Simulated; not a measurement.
# Si2, r2SCAN: a self-consistent calculation at fixed positions

Program: an electronic-structure code (development build), plane waves with its own PAW datasets. The system is an isolated atom, molecule or cluster in a periodic box.

## Input

Lengths are in Å, energies in eV and positions fractional. Keys for the starting density, mixing and convergence are left out.

```yaml
crystal:
  lattice:
    - [10.197224, 0.0, 0.0]
    - [0.0, 10.997633, 0.0]
    - [0.0, 0.0, 13.605662]
  atoms:
    - { symbol: Si, position: [0.461123, 0.635951, 0.963694] }
    - { symbol: Si, position: [0.36092, 0.694332, 0.772314] }
kpoints:
  mp_grid: { grid: [1, 1, 1], shift: [0.0, 0.0, 0.0] }
magnetization:
  spin_polarized: false
scf:
  occupations: { method: fermi_dirac }
  lower_state_search: "off"
hamiltonian:
  pseudopotentials: { kind: paw }
  xc: r2scan
basis:
  ecutwfc: 500
```

## Result

- Free energy: -1270.4484 eV per cell, -635.2242 eV per atom (its zero depends on the PAW datasets)
- Energy extrapolated to zero smearing: -1270.3039 eV per cell
- Valence electrons: 8
- k-points at the start of the run: 1
- Spin: not polarised

Electrons near each atom are the smooth valence density's integral over a sphere (radii in Å: Si 1.40). The spheres may overlap, only waves up to 11 Å⁻¹ are summed, and the values aren't ionic charges.

| Atom | Electrons |
|---|---|
| Si 1 | 2.58 |
| Si 2 | 2.58 |

Long-wave Fourier components of the smooth valence density, as its integral over the cell times exp(-iG·r), in electrons:

| h k l | d, Å | Re | Im |
|---|---|---|---|
| 0 0 1 | 13.606 | 4.14 | 4.52 |
| 0 1 0 | 10.998 | -3.60 | 6.10 |
| 1 0 0 | 10.197 | -5.71 | -3.57 |
| 0 1 1 | 8.553 | -6.01 | 1.27 |
| 0 1 -1 | 8.553 | 1.38 | 4.52 |
| 1 0 1 | 8.160 | -0.72 | -3.93 |
| 1 0 -1 | 8.160 | -6.12 | 1.70 |
| 1 1 0 | 7.478 | 5.64 | -2.92 |
| 1 -1 0 | 7.478 | -0.14 | 5.60 |
| 0 0 2 | 6.803 | -0.19 | 2.17 |
| 1 1 1 | 6.553 | 4.14 | 1.52 |
| 1 1 -1 | 6.553 | 1.38 | -5.14 |
| 1 -1 1 | 6.553 | -2.02 | 1.76 |
| 1 -1 -1 | 6.553 | 4.30 | 4.14 |

This state isn't known to be the ground state.
